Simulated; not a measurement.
# Se4Cl4Sn4, a composed functional: a self-consistent calculation at fixed positions

Program: an electronic-structure code (development build), plane waves with its own PAW datasets. The cell is a known structure type with other elements put in, at an estimated volume, with no exact symmetry. It was generated, and needn't be a real material.

## Input

Lengths are in Å, energies in eV and positions fractional. Keys for the starting density, mixing and convergence are left out.

```yaml
crystal:
  lattice:
    - [6.66321947, -0.00772981, 0.03185825]
    - [-0.00550842, 4.75938532, 0.04898519]
    - [0.05271183, 0.11374908, 10.97369021]
  atoms:
    - { symbol: Se, position: [0.400603, 0.261606, 0.514937] }
    - { symbol: Se, position: [0.089527, 0.738003, 0.009709] }
    - { symbol: Se, position: [0.903327, 0.24229, 0.974871] }
    - { symbol: Se, position: [0.598778, 0.743498, 0.483757] }
    - { symbol: Cl, position: [0.395465, 0.260636, 0.860802] }
    - { symbol: Cl, position: [0.118753, 0.765304, 0.365056] }
    - { symbol: Cl, position: [0.891676, 0.230518, 0.630774] }
    - { symbol: Cl, position: [0.603455, 0.74919, 0.139109] }
    - { symbol: Sn, position: [0.214305, 0.262197, 0.077761] }
    - { symbol: Sn, position: [0.293022, 0.765608, 0.580771] }
    - { symbol: Sn, position: [0.719698, 0.246539, 0.417838] }
    - { symbol: Sn, position: [0.793644, 0.746211, 0.913439] }
kpoints:
  mp_grid: { grid: [3, 4, 2], shift: [0.0, 0.0, 0.5] }
magnetization:
  spin_polarized: false
scf:
  occupations: { method: fermi_dirac }
  lower_state_search: "off"
hamiltonian:
  pseudopotentials: { kind: paw }
  xc: { exchange: { rpw86: 0.52, b88: 0.48 }, correlation: pbe }
basis:
  ecutwfc: 420
```

## Result

- Free energy: -50561.2907 eV per cell, -4213.4409 eV per atom (its zero depends on the PAW datasets)
- Energy extrapolated to zero smearing: -50561.1880 eV per cell
- Valence electrons: 148
- k-points at the start of the run: 12
- Spin: not polarised

Electrons near each atom are the smooth valence density's integral over a sphere (radii in Å: Se 1.40, Cl 1.28, Sn 1.40). The spheres may overlap, only waves up to 11 Å⁻¹ are summed, and the values aren't ionic charges.

| Atom | Electrons |
|---|---|
| Se 1 | 15.27 |
| Se 2 | 15.39 |
| Se 3 | 15.28 |
| Se 4 | 15.32 |
| Cl 5 | 6.16 |
| Cl 6 | 6.16 |
| Cl 7 | 6.17 |
| Cl 8 | 6.14 |
| Sn 9 | 12.29 |
| Sn 10 | 12.38 |
| Sn 11 | 12.30 |
| Sn 12 | 12.41 |

Long-wave Fourier components of the smooth valence density, as its integral over the cell times exp(-iG·r), in electrons:

| h k l | d, Å | Re | Im |
|---|---|---|---|
| 0 0 1 | 10.972 | -0.52 | 1.77 |
| 1 0 0 | 6.663 | 0.57 | 0.23 |
| 1 0 1 | 5.720 | 43.5 | 1.37 |
| 1 0 -1 | 5.671 | 44.1 | -1.27 |
| 0 0 2 | 5.486 | 74.9 | 3.58 |
| 0 1 0 | 4.759 | -0.89 | 0.03 |
| 0 1 1 | 4.399 | -1.32 | 0.54 |
| 0 1 -1 | 4.333 | -2.36 | -0.64 |
| 1 0 2 | 4.255 | -26.1 | 2.10 |
| 1 0 -2 | 4.215 | 28.3 | -3.54 |
| 1 -1 0 | 3.877 | 1.67 | 1.34 |
| 1 1 0 | 3.868 | 1.03 | 0.86 |
| 1 1 1 | 3.674 | -13.5 | 3.55 |
| 1 -1 -1 | 3.668 | 9.25 | -0.26 |

This state isn't known to be the ground state.
